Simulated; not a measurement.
# Sn4F10Pt2, r2SCAN: a self-consistent calculation at fixed positions

Program: an electronic-structure code (development build), plane waves with its own PAW datasets. The cell is a known structure type with other elements put in, at an estimated volume. It was generated, and needn't be a real material.

## Input

Lengths are in Å, energies in eV and positions fractional. Keys for the starting density, mixing and convergence are left out.

```yaml
crystal:
  lattice:
    - [4.675826, 3.390994, 0.0]
    - [4.675826, -3.390994, 0.0]
    - [-0.874471, -3.390994, -7.617675]
  atoms:
    - { symbol: Sn, position: [0.70278, 0.02825, 0.67453] }
    - { symbol: Sn, position: [0.29722, 0.97175, 0.32547] }
    - { symbol: Sn, position: [0.0, 0.5, 0.5] }
    - { symbol: Sn, position: [0.5, 0.5, 0.0] }
    - { symbol: F, position: [0.7781, 0.2775, 0.5006] }
    - { symbol: F, position: [0.2219, 0.7225, 0.4994] }
    - { symbol: F, position: [0.1555, 0.3966, 0.7589] }
    - { symbol: F, position: [0.8445, 0.6034, 0.2411] }
    - { symbol: F, position: [0.0919, 0.8771, 0.7982] }
    - { symbol: F, position: [0.3247, 0.7063, 0.2018] }
    - { symbol: F, position: [0.9081, 0.1229, 0.2018] }
    - { symbol: F, position: [0.6753, 0.2937, 0.7982] }
    - { symbol: F, position: [0.6503, 0.8007, 0.8496] }
    - { symbol: F, position: [0.3497, 0.1993, 0.1504] }
    - { symbol: Pt, position: [0.6944, 0.8056, 0.5] }
    - { symbol: Pt, position: [0.3056, 0.1944, 0.5] }
kpoints:
  mp_grid: { grid: [4, 4, 3], shift: [0.5, 0.5, 0.0] }
magnetization:
  spin_polarized: false
scf:
  occupations: { method: fermi_dirac }
  lower_state_search: "off"
hamiltonian:
  pseudopotentials: { kind: paw }
  xc: r2scan
basis:
  ecutwfc: 500
```

## Result

- Free energy: -57310.1254 eV per cell, -3581.8828 eV per atom (its zero depends on the PAW datasets)
- Energy extrapolated to zero smearing: -57310.1145 eV per cell
- Valence electrons: 162
- k-points at the start of the run: 24
- Spin: not polarised

Electrons near each atom are the smooth valence density's integral over a sphere (radii in Å: Sn 1.40, F 0.96, Pt 1.40). The spheres may overlap, only waves up to 11 Å⁻¹ are summed, and the values aren't ionic charges.

| Atom | Electrons |
|---|---|
| Sn 1 | 13.87 |
| Sn 2 | 13.87 |
| Sn 3 | 13.94 |
| Sn 4 | 11.75 |
| F 5 | 6.76 |
| F 6 | 6.76 |
| F 7 | 6.73 |
| F 8 | 6.73 |
| F 9 | 6.74 |
| F 10 | 6.74 |
| F 11 | 6.74 |
| F 12 | 6.74 |
| F 13 | 6.74 |
| F 14 | 6.74 |
| Pt 15 | 18.48 |
| Pt 16 | 18.48 |

Long-wave Fourier components of the smooth valence density, as its integral over the cell times exp(-iG·r), in electrons:

| h k l | d, Å | Re | Im |
|---|---|---|---|
| 0 0 1 | 7.618 | -41.2 | 0.00 |
| 1 0 -1 | 5.269 | 7.41 | 0.00 |
| 0 1 0 | 5.269 | 7.41 | 0.00 |
| 0 1 1 | 5.048 | -9.79 | 0.00 |
| 1 0 0 | 5.048 | -9.79 | 0.00 |
| 1 1 0 | 4.645 | -19.0 | 0.00 |
| 1 1 -1 | 4.184 | 59.8 | 0.00 |
| 1 0 -2 | 3.856 | -16.4 | 0.00 |
| 0 1 -1 | 3.856 | -16.4 | 0.00 |
| 0 0 2 | 3.809 | 10.6 | 0.00 |
| 1 1 1 | 3.779 | 12.7 | 0.00 |
| 0 1 2 | 3.605 | -28.9 | 0.00 |
| 1 0 1 | 3.605 | -28.9 | 0.00 |
| 1 -1 -1 | 3.391 | 31.2 | 0.00 |

This state isn't known to be the ground state.
